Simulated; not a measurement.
# NaO2Co, PBE +U: a self-consistent calculation at fixed positions

Program: an electronic-structure code (development build), plane waves with its own PAW datasets. The cell is a known structure type with other elements put in, then strained and with its atoms displaced. It was generated, and needn't be a real material.

## Input

Lengths are in Å, energies in eV and positions fractional. Keys for the starting density, mixing and convergence are left out.

```yaml
crystal:
  lattice:
    - [3.168449, -0.089879, -0.104004]
    - [-1.662062, 2.58847, 0.03943]
    - [-0.121918, -1.719944, 5.088446]
  atoms:
    - { symbol: Na, position: [0.077678, 0.03483, 0.998655] }
    - { symbol: O, position: [0.236866, 0.437747, 0.693576] }
    - { symbol: O, position: [0.820934, 0.584129, 0.28085] }
    - { symbol: Co, position: [0.526825, 0.056297, 0.51442] }
kpoints:
  mp_grid: { grid: [7, 7, 4], shift: [0.5, 0.5, 0.5] }
magnetization:
  spin_polarized: true
scf:
  occupations: { method: fermi_dirac }
hamiltonian:
  pseudopotentials: { kind: paw }
  xc: pbe
  hubbard:
    projectors: all-electron-ortho-atomic
    sites: [{ species: Co, l: d, u_eff: 3.86 }]
    double_counting: amf
basis:
  ecutwfc: 420
```

## Result

- Free energy: -7748.7711 eV per cell, -1937.1928 eV per atom (its zero depends on the PAW datasets)
- Energy extrapolated to zero smearing: -7748.7711 eV per cell
- Valence electrons: 38
- k-points at the start of the run: 98
- Spin: collinear
- Total spin moment of the cell: about 0.0 μB

Electrons near each atom are the smooth valence density's integral over a sphere (radii in Å: Na 1.40, O 0.95, Co 1.39). The spheres may overlap, only waves up to 11 Å⁻¹ are summed, and the values aren't ionic charges. The spin moments are the program's own, from other spheres that don't overlap.

| Atom | Electrons | Spin moment, μB |
|---|---|---|
| Na 1 | 8.70 | 0.00 |
| O 2 | 5.69 | 0.00 |
| O 3 | 5.63 | -0.01 |
| Co 4 | 16.93 | 0.01 |

Eigenvalues of the Hubbard occupation matrices (spin up; spin down):

- Co 4 3d: 0.27 0.36 0.99 0.99 1.00; 0.25 0.36 0.99 1.00 1.00

Long-wave Fourier components of the smooth valence density, as its integral over the cell times exp(-iG·r), in electrons:

| h k l | d, Å | Re | Im |
|---|---|---|---|
| 0 0 1 | 5.071 | -9.92 | 1.14 |
| 1 -1 0 | 2.738 | -3.80 | -4.06 |
| 1 -1 1 | 2.550 | 9.36 | -0.26 |
| 1 0 0 | 2.550 | -3.66 | -1.39 |
| 0 0 2 | 2.536 | 10.6 | -3.01 |
| 1 0 -1 | 2.521 | 9.05 | -1.77 |
| 0 1 -1 | 2.511 | -6.28 | 1.76 |
| 0 1 0 | 2.400 | 9.38 | -4.64 |
| 1 -1 -1 | 2.289 | 22.1 | 0.07 |
| 0 1 -2 | 2.125 | 21.6 | -4.48 |
| 1 0 1 | 2.094 | 19.9 | -5.62 |
| 1 0 -2 | 2.047 | -3.39 | -3.32 |
| 1 -1 2 | 1.992 | -2.35 | -1.28 |
| 0 1 1 | 1.938 | 0.54 | 2.95 |

This state isn't known to be the ground state.
